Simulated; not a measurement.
# Tb2Mn2Ge2, r2SCAN: a self-consistent calculation at fixed positions

Program: an electronic-structure code (development build), plane waves with its own PAW datasets. The cell is a known structure type with other elements put in, at an estimated volume. It was generated, and needn't be a real material.

## Input

Lengths are in Å, energies in eV and positions fractional. Keys for the starting density, mixing and convergence are left out.

```yaml
crystal:
  lattice:
    - [4.021905, 0.0, 0.0]
    - [0.0, 4.021905, 0.0]
    - [0.0, 0.0, 7.158529]
  atoms:
    - { symbol: Tb, position: [0.0, 0.5, 0.666] }
    - { symbol: Tb, position: [0.5, 0.0, 0.334] }
    - { symbol: Mn, position: [0.0, 0.0, 0.0] }
    - { symbol: Mn, position: [0.5, 0.5, 0.0] }
    - { symbol: Ge, position: [0.0, 0.5, 0.216] }
    - { symbol: Ge, position: [0.5, 0.0, 0.784] }
kpoints:
  mp_grid: { grid: [5, 5, 3], shift: [0.5, 0.5, 0.5] }
magnetization:
  spin_polarized: false
scf:
  occupations: { method: fermi_dirac }
hamiltonian:
  pseudopotentials: { kind: paw }
  xc: r2scan
basis:
  ecutwfc: 500
```

## Result

- Free energy: -36317.4638 eV per cell, -6052.9106 eV per atom (its zero depends on the PAW datasets)
- Energy extrapolated to zero smearing: -36317.2179 eV per cell
- Valence electrons: 96
- k-points at the start of the run: 38 (the crystal's symmetry wasn't imposed)
- Spin: not polarised

Electrons near each atom are the smooth valence density's integral over a sphere (radii in Å: Tb 1.40, Mn 1.40, Ge 1.40). The spheres may overlap, only waves up to 11 Å⁻¹ are summed, and the values aren't ionic charges.

| Atom | Electrons |
|---|---|
| Tb 1 | 16.78 |
| Tb 2 | 16.78 |
| Mn 3 | 14.60 |
| Mn 4 | 14.60 |
| Ge 5 | 13.28 |
| Ge 6 | 13.28 |

Long-wave Fourier components of the smooth valence density, as the integral over the cell of the density times exp(-iG·r), in electrons:

| h k l | d, Å | Re | Im |
|---|---|---|---|
| 0 0 1 | 7.159 | 16.3 | 0.00 |
| 0 0 2 | 3.579 | -9.51 | 0.00 |
| 0 1 1 | 3.506 | 0.00 | -1.66 |
| 0 1 -1 | 3.506 | 0.01 | 1.65 |
| 1 0 1 | 3.506 | 0.00 | 1.66 |
| 1 0 -1 | 3.506 | 0.01 | -1.65 |
| 1 1 0 | 2.844 | -20.9 | 0.00 |
| 1 -1 0 | 2.844 | -20.9 | -0.02 |
| 0 1 2 | 2.674 | 0.00 | 25.7 |
| 0 1 -2 | 2.674 | 0.00 | -25.7 |
| 1 0 2 | 2.674 | 0.00 | -25.7 |
| 1 0 -2 | 2.674 | 0.00 | 25.7 |
| 1 1 1 | 2.643 | 25.8 | 0.00 |
| 1 1 -1 | 2.643 | 25.9 | 0.00 |

This state isn't known to be the ground state. Spin polarisation was switched off, and a magnetic state may lie much lower.
